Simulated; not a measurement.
# CdNi3S, a composed functional: a self-consistent calculation at fixed positions

Program: an electronic-structure code (development build), plane waves with its own PAW datasets. The cell is a known structure type with other elements put in, at an estimated volume. It was generated, and needn't be a real material.

## Input

Lengths are in Å, energies in eV and positions fractional. Keys for the starting density, mixing and convergence are left out.

```yaml
crystal:
  lattice:
    - [4.127192, 0.0, 0.0]
    - [0.0, 4.127192, 0.0]
    - [0.0, 0.0, 4.127192]
  atoms:
    - { symbol: Cd, position: [0.0, 0.0, 0.0] }
    - { symbol: Ni, position: [0.0, 0.5, 0.5] }
    - { symbol: Ni, position: [0.5, 0.0, 0.5] }
    - { symbol: Ni, position: [0.5, 0.5, 0.0] }
    - { symbol: S, position: [0.5, 0.5, 0.5] }
kpoints:
  mp_grid: { grid: [3, 3, 3], shift: [0, 0, 0] }
magnetization:
  spin_polarized: false
scf:
  occupations: { method: fermi_dirac }
hamiltonian:
  pseudopotentials: { kind: paw }
  xc:
    exchange: hjs_pbesol
    correlation: pbesol
    exx: { coeff: 0.311, omega: 0.231 }
basis:
  ecutwfc: 420
```

## Result

The hybrid ran on the mesh above. Its free energy and density were then corrected to a 4×4×4 mesh, by adding the change that a PBEsol run showed between the two meshes.

- Free energy: -26550.6235 eV per cell, -5310.1247 eV per atom (its zero depends on the PAW datasets)
- Valence electrons: 80
- k-points at the start of the run: 4
- Spin: not polarised

Electrons near each atom are the smooth valence density's integral over a sphere (radii in Å: Cd 1.40, Ni 1.38, S 1.32). The spheres may overlap, only waves up to 11 Å⁻¹ are summed, and the values aren't ionic charges.

| Atom | Electrons |
|---|---|
| Cd 1 | 18.71 |
| Ni 2 | 18.13 |
| Ni 3 | 18.13 |
| Ni 4 | 18.13 |
| S 5 | 6.49 |

Long-wave Fourier components of the smooth valence density, as its integral over the cell times exp(-iG·r), in electrons:

| h k l | d, Å | Re | Im |
|---|---|---|---|
| 0 0 1 | 4.127 | -3.32 | 0.00 |
| 0 1 0 | 4.127 | -3.32 | 0.00 |
| 1 0 0 | 4.127 | -3.32 | 0.00 |
| 0 1 1 | 2.918 | 2.10 | 0.00 |
| 0 1 -1 | 2.918 | 2.10 | 0.00 |
| 1 0 1 | 2.918 | 2.10 | 0.00 |
| 1 0 -1 | 2.918 | 2.10 | 0.00 |
| 1 1 0 | 2.918 | 2.10 | 0.00 |
| 1 -1 0 | 2.918 | 2.10 | 0.00 |
| 1 1 1 | 2.383 | 45.7 | 0.00 |
| 1 1 -1 | 2.383 | 45.7 | 0.00 |
| 1 -1 1 | 2.383 | 45.7 | 0.00 |
| 1 -1 -1 | 2.383 | 45.7 | 0.00 |
| 0 0 2 | 2.064 | 43.1 | 0.00 |

This state isn't known to be the ground state.
